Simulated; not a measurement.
# N4O4S6, PBEsol: a self-consistent calculation at fixed positions

Program: an electronic-structure code (development build), plane waves with its own PAW datasets. The cell matches entry 7221393 of the Crystallography Open Database, at 0.969 times its volume per atom.

## Input

Lengths are in Å, energies in eV and positions fractional. Keys for the starting density, mixing and convergence are left out.

```yaml
crystal:
  lattice:
    - [-6.76766192, 0.0, 0.0]
    - [-0.99599403, -2.25588731, 8.11172551]
    - [-0.99599403, 2.25588731, 8.11172551]
  atoms:
    - { symbol: "N", position: [0.879, 0.216, 0.11] }
    - { symbol: "N", position: [0.621, 0.89, 0.784] }
    - { symbol: "N", position: [0.121, 0.784, 0.89] }
    - { symbol: "N", position: [0.379, 0.11, 0.216] }
    - { symbol: O, position: [0.8129, 0.6923, 0.4431] }
    - { symbol: O, position: [0.6871, 0.5569, 0.3077] }
    - { symbol: O, position: [0.1871, 0.3077, 0.5569] }
    - { symbol: O, position: [0.3129, 0.4431, 0.6923] }
    - { symbol: S, position: [0.75, 0.8719, 0.1281] }
    - { symbol: S, position: [0.25, 0.1281, 0.8719] }
    - { symbol: S, position: [0.8678, 0.8802, 0.4264] }
    - { symbol: S, position: [0.6322, 0.5736, 0.1198] }
    - { symbol: S, position: [0.1322, 0.1198, 0.5736] }
    - { symbol: S, position: [0.3678, 0.4264, 0.8802] }
kpoints:
  mp_grid: { grid: [3, 4, 4], shift: [0.0, 0.0, 0.0] }
magnetization:
  spin_polarized: false
scf:
  occupations: { method: gaussian, width: 0.261 }
  lower_state_search: "off"
hamiltonian:
  pseudopotentials: { kind: paw }
  xc: pbesol
basis:
  ecutwfc: 420
```

## Result

- Free energy: -9051.5834 eV per cell, -646.5417 eV per atom (its zero depends on the PAW datasets)
- Energy extrapolated to zero smearing: -9051.5833 eV per cell
- Valence electrons: 80
- k-points at the start of the run: 17
- Spin: not polarised

Electrons near each atom are the smooth valence density's integral over a sphere (radii in Å: N 1.02, O 0.95, S 1.32). The spheres may overlap, only waves up to 11 Å⁻¹ are summed, and the values aren't ionic charges.

| Atom | Electrons |
|---|---|
| N 1 | 4.98 |
| N 2 | 4.98 |
| N 3 | 4.98 |
| N 4 | 4.98 |
| O 5 | 5.92 |
| O 6 | 5.92 |
| O 7 | 5.92 |
| O 8 | 5.92 |
| S 9 | 6.06 |
| S 10 | 6.06 |
| S 11 | 6.92 |
| S 12 | 6.92 |
| S 13 | 6.92 |
| S 14 | 6.92 |

Long-wave Fourier components of the smooth valence density, as its integral over the cell times exp(-iG·r), in electrons:

| h k l | d, Å | Re | Im |
|---|---|---|---|
| 0 1 1 | 8.112 | 9.42 | 0.00 |
| 0 0 1 | 4.347 | -0.82 | 0.00 |
| 0 1 0 | 4.347 | -0.82 | 0.00 |
| 0 2 2 | 4.056 | -15.4 | 0.00 |
| 1 0 1 | 3.705 | 13.5 | 0.00 |
| 1 1 0 | 3.705 | -13.5 | 0.00 |
| 1 0 -1 | 3.596 | -24.7 | 0.00 |
| 1 -1 0 | 3.596 | 24.7 | 0.00 |
| 0 1 2 | 3.464 | -12.0 | 0.00 |
| 0 2 1 | 3.464 | -12.0 | 0.00 |
| 2 0 0 | 3.359 | -18.7 | 0.00 |
| 2 1 1 | 3.246 | 18.9 | 0.00 |
| 1 1 2 | 3.182 | -3.20 | 0.00 |
| 1 2 1 | 3.182 | 3.20 | 0.00 |

This state isn't known to be the ground state.
